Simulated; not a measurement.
# Al2HgS4, LDA: a self-consistent calculation at fixed positions

Program: an electronic-structure code (development build), plane waves with its own PAW datasets. The cell is strained, with displaced atoms. It was generated, and needn't be a real material.

## Input

Lengths are in Å, energies in eV and positions fractional. Keys for the starting density, mixing and convergence are left out.

```yaml
crystal:
  lattice:
    - [-0.061076, 5.369398, 0.00555]
    - [5.450987, -0.061076, -0.076006]
    - [2.766003, 2.648973, -5.242785]
  atoms:
    - { symbol: Al, position: [0.477881, 0.487484, 0.001352] }
    - { symbol: Hg, position: [0.990095, 0.976855, 0.994108] }
    - { symbol: Al, position: [0.750165, 0.227719, 0.522916] }
    - { symbol: S, position: [0.401579, 0.437214, 0.701805] }
    - { symbol: S, position: [0.587559, 0.113726, 0.263876] }
    - { symbol: S, position: [0.840923, 0.844265, 0.729824] }
    - { symbol: S, position: [0.18475, 0.588678, 0.27765] }
kpoints:
  mp_grid: { grid: [4, 4, 4], shift: [0.5, 0.5, 0.0] }
magnetization:
  spin_polarized: false
scf:
  occupations: { method: fermi_dirac }
  lower_state_search: "off"
hamiltonian:
  pseudopotentials: { kind: paw }
  xc: lda
basis:
  ecutwfc: 420
```

## Result

- Free energy: -18031.5132 eV per cell, -2575.9305 eV per atom (its zero depends on the PAW datasets)
- Energy extrapolated to zero smearing: -18031.5132 eV per cell
- Valence electrons: 50
- k-points at the start of the run: 32
- Spin: not polarised

Electrons near each atom are the smooth valence density's integral over a sphere (radii in Å: Al 1.40, Hg 1.40, S 1.32). The spheres may overlap, only waves up to 11 Å⁻¹ are summed, and the values aren't ionic charges.

| Atom | Electrons |
|---|---|
| Al 1 | 2.69 |
| Hg 2 | 18.58 |
| Al 3 | 2.28 |
| S 4 | 5.33 |
| S 5 | 5.33 |
| S 6 | 5.52 |
| S 7 | 5.35 |

Long-wave Fourier components of the smooth valence density, as its integral over the cell times exp(-iG·r), in electrons:

| h k l | d, Å | Re | Im |
|---|---|---|---|
| 0 0 1 | 5.206 | 13.7 | 0.65 |
| 0 1 1 | 4.883 | 13.3 | 3.14 |
| 1 0 0 | 4.774 | 11.6 | 1.64 |
| 0 1 0 | 4.774 | 12.9 | 2.23 |
| 1 0 1 | 4.769 | 12.4 | 1.74 |
| 1 -1 0 | 3.868 | 15.4 | 1.36 |
| 1 1 1 | 3.782 | 14.5 | 2.45 |
| 1 -1 -1 | 3.136 | 12.9 | -12.5 |
| 1 1 2 | 3.086 | 14.2 | -6.65 |
| 1 -1 1 | 3.074 | 13.6 | 9.17 |
| 1 1 0 | 3.034 | 13.2 | 12.7 |
| 0 1 2 | 2.965 | 12.1 | 2.07 |
| 1 0 -1 | 2.917 | 14.0 | -0.14 |
| 1 0 2 | 2.913 | 13.6 | 2.69 |

This state isn't known to be the ground state.
